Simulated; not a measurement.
# ReF6K2, PBE with spin-orbit coupling: a self-consistent calculation at fixed positions

Program: an electronic-structure code (development build), plane waves with its own PAW datasets. The cell is strained, with displaced atoms. It was generated, and needn't be a real material.

## Input

Lengths are in Å, energies in eV and positions fractional. Keys for the starting density, mixing and convergence are left out.

```yaml
crystal:
  lattice:
    - [2.842393, 4.916534, -0.019262]
    - [-2.875153, 4.935449, -0.025115]
    - [0.004561, -0.019965, 4.449159]
  atoms:
    - { symbol: Re, position: [0.999514, 0.985344, 0.961894] }
    - { symbol: F, position: [0.330801, 0.819639, 0.279094] }
    - { symbol: F, position: [0.811282, 0.329143, 0.268263] }
    - { symbol: F, position: [0.81172, 0.87006, 0.267735] }
    - { symbol: F, position: [0.185789, 0.180397, 0.794529] }
    - { symbol: F, position: [0.14114, 0.664547, 0.726864] }
    - { symbol: F, position: [0.659239, 0.203651, 0.784173] }
    - { symbol: K, position: [0.34649, 0.342548, 0.290735] }
    - { symbol: K, position: [0.63104, 0.660445, 0.702009] }
kpoints:
  mp_grid: { grid: [4, 4, 4], shift: [0.0, 0.5, 0.0] }
magnetization:
  noncollinear: true
  spin_orbit: true
scf:
  occupations: { method: fermi_dirac }
hamiltonian:
  pseudopotentials: { kind: paw_fr }
  xc: pbe
basis:
  ecutwfc: 420
```

## Result

- Free energy: -18824.1732 eV per cell, -2091.5748 eV per atom (its zero depends on the PAW datasets)
- Energy extrapolated to zero smearing: -18824.0584 eV per cell
- Valence electrons: 75
- k-points at the start of the run: 32
- Spin: spinor wavefunctions, with every site's spin moment under 0.01 μB

Electrons near each atom are the smooth valence density's integral over a sphere (radii in Å: Re 1.40, F 0.96, K 1.40). The spheres may overlap, only waves up to 11 Å⁻¹ are summed, and the values aren't ionic charges.

| Atom | Electrons |
|---|---|
| Re 1 | 13.86 |
| F 2 | 6.69 |
| F 3 | 6.69 |
| F 4 | 6.69 |
| F 5 | 6.69 |
| F 6 | 6.75 |
| F 7 | 6.77 |
| K 8 | 7.88 |
| K 9 | 7.90 |

Long-wave Fourier components of the smooth valence density, as the integral over the cell of the density times exp(-iG·r), in electrons:

| h k l | d, Å | Re | Im |
|---|---|---|---|
| 0 1 0 | 4.959 | 9.22 | -0.52 |
| 1 0 0 | 4.931 | 7.58 | 0.26 |
| 1 1 0 | 4.926 | 14.3 | 2.50 |
| 0 0 1 | 4.449 | 6.44 | 2.01 |
| 0 1 -1 | 3.322 | 10.4 | -3.27 |
| 1 1 -1 | 3.317 | 7.57 | 0.81 |
| 1 0 -1 | 3.308 | 7.69 | -2.83 |
| 0 1 1 | 3.301 | 11.7 | -3.86 |
| 1 0 1 | 3.299 | 12.0 | 2.63 |
| 1 1 1 | 3.287 | 8.59 | 0.87 |
| 1 -1 0 | 2.859 | 6.48 | -0.68 |
| 1 2 0 | 2.856 | 6.36 | 2.02 |
| 2 1 0 | 2.840 | 5.71 | 6.88 |
| 0 2 0 | 2.480 | -12.6 | 3.26 |

A later search on this cell and these settings reached a state 75 meV per atom lower, so the state above isn't the ground state.
